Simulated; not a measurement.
# Rh2As4, PBEsol: a self-consistent calculation at fixed positions

Program: an electronic-structure code (development build), plane waves with its own PAW datasets. The cell is a known structure type with other elements put in, at an estimated volume. It was generated, and needn't be a real material.

## Input

Lengths are in Å, energies in eV and positions fractional. Keys for the starting density, mixing and convergence are left out.

```yaml
crystal:
  lattice:
    - [4.879452, 0.0, 0.0]
    - [0.0, 5.942569, 0.0]
    - [0.0, 0.0, 3.634311]
  atoms:
    - { symbol: Rh, position: [0.0, 0.0, 0.0] }
    - { symbol: Rh, position: [0.5, 0.5, 0.5] }
    - { symbol: As, position: [0.2017, 0.3691, 0.0] }
    - { symbol: As, position: [0.7983, 0.6309, 0.0] }
    - { symbol: As, position: [0.7017, 0.1309, 0.5] }
    - { symbol: As, position: [0.2983, 0.8691, 0.5] }
kpoints:
  mp_grid: { grid: [4, 3, 5], shift: [0.5, 0.0, 0.0] }
magnetization:
  spin_polarized: false
scf:
  occupations: { method: fermi_dirac, width: 0.0169 }
  lower_state_search: "off"
hamiltonian:
  pseudopotentials: { kind: paw }
  xc: pbesol
basis:
  ecutwfc: 420
```

## Result

- Free energy: -31932.2684 eV per cell, -5322.0447 eV per atom (its zero depends on the PAW datasets)
- Energy extrapolated to zero smearing: -31932.2684 eV per cell
- Valence electrons: 94
- k-points at the start of the run: 12
- Spin: not polarised

Electrons near each atom are the smooth valence density's integral over a sphere (radii in Å: Rh 1.40, As 1.40). The spheres may overlap, only waves up to 11 Å⁻¹ are summed, and the values aren't ionic charges.

| Atom | Electrons |
|---|---|
| Rh 1 | 16.67 |
| Rh 2 | 16.67 |
| As 3 | 14.23 |
| As 4 | 14.23 |
| As 5 | 14.23 |
| As 6 | 14.23 |

Long-wave Fourier components of the smooth valence density, as the integral over the cell of the density times exp(-iG·r), in electrons:

| h k l | d, Å | Re | Im |
|---|---|---|---|
| 1 1 0 | 3.771 | 15.8 | 0.00 |
| 1 -1 0 | 3.771 | 15.8 | 0.00 |
| 0 1 1 | 3.100 | -5.80 | 0.00 |
| 0 1 -1 | 3.100 | -5.80 | 0.00 |
| 0 2 0 | 2.971 | 18.3 | 0.00 |
| 1 0 1 | 2.915 | 32.7 | 0.00 |
| 1 0 -1 | 2.915 | 32.7 | 0.00 |
| 1 1 1 | 2.617 | -25.4 | 0.00 |
| 1 1 -1 | 2.617 | -25.4 | 0.00 |
| 1 -1 1 | 2.617 | 25.4 | 0.00 |
| 1 -1 -1 | 2.617 | 25.4 | 0.00 |
| 1 2 0 | 2.538 | 33.6 | 0.00 |
| 1 -2 0 | 2.538 | -33.6 | 0.00 |
| 2 0 0 | 2.440 | -10.9 | 0.00 |

This state isn't known to be the ground state.
